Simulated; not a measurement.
# Nd2Rh4, r2SCAN: a self-consistent calculation at fixed positions

Program: an electronic-structure code (development build), plane waves with its own PAW datasets. The cell matches entry 2310888 of the Crystallography Open Database, at 1.002 times its volume per atom.

## Input

Lengths are in Å, energies in eV and positions fractional. Keys for the starting density, mixing and convergence are left out.

```yaml
crystal:
  lattice:
    - [0.0, 3.783953, 3.783953]
    - [3.783953, 0.0, 3.783953]
    - [3.783953, 3.783953, 0.0]
  atoms:
    - { symbol: Nd, position: [0.0, 0.0, 0.0] }
    - { symbol: Nd, position: [0.25, 0.25, 0.25] }
    - { symbol: Rh, position: [0.625, 0.625, 0.625] }
    - { symbol: Rh, position: [0.125, 0.625, 0.625] }
    - { symbol: Rh, position: [0.625, 0.625, 0.125] }
    - { symbol: Rh, position: [0.625, 0.125, 0.625] }
kpoints:
  mp_grid: { grid: [4, 4, 4], shift: [0.0, 0.0, 0.0] }
magnetization:
  spin_polarized: false
scf:
  occupations: { method: fermi_dirac }
  lower_state_search: "off"
hamiltonian:
  pseudopotentials: { kind: paw }
  xc: r2scan
basis:
  ecutwfc: 500
```

## Result

- Free energy: -40350.4013 eV per cell, -6725.0669 eV per atom (its zero depends on the PAW datasets)
- Energy extrapolated to zero smearing: -40350.0592 eV per cell
- Valence electrons: 96
- k-points at the start of the run: 8
- Spin: not polarised

Electrons near each atom are the smooth valence density's integral over a sphere (radii in Å: Nd 1.40, Rh 1.40). The spheres may overlap, only waves up to 11 Å⁻¹ are summed, and the values aren't ionic charges.

| Atom | Electrons |
|---|---|
| Nd 1 | 11.64 |
| Nd 2 | 11.64 |
| Rh 3 | 16.40 |
| Rh 4 | 16.40 |
| Rh 5 | 16.40 |
| Rh 6 | 16.40 |

Long-wave Fourier components of the smooth valence density, as the integral over the cell of the density times exp(-iG·r), in electrons:

| h k l | d, Å | Re | Im |
|---|---|---|---|
| 0 1 0 | 4.369 | -9.76 | 9.76 |
| 1 0 0 | 4.369 | -9.76 | 9.76 |
| 0 0 1 | 4.369 | -9.76 | 9.76 |
| 1 1 1 | 4.369 | -9.76 | -9.76 |
| 1 -1 0 | 2.676 | 11.0 | 0.00 |
| 0 1 -1 | 2.676 | 11.0 | 0.00 |
| 1 0 -1 | 2.676 | 11.0 | 0.00 |
| 1 2 1 | 2.676 | 11.0 | 0.00 |
| 2 1 1 | 2.676 | 11.0 | 0.00 |
| 1 1 2 | 2.676 | 11.0 | 0.00 |
| 0 2 1 | 2.282 | 15.6 | 15.6 |
| 1 1 -1 | 2.282 | 15.6 | -15.6 |
| 1 2 0 | 2.282 | 15.6 | 15.6 |
| 1 -1 1 | 2.282 | 15.6 | -15.6 |

A later search on this cell and these settings reached a state 11 meV per atom lower, so the state above isn't the ground state. Spin polarisation was switched off, and a magnetic state may lie much lower.
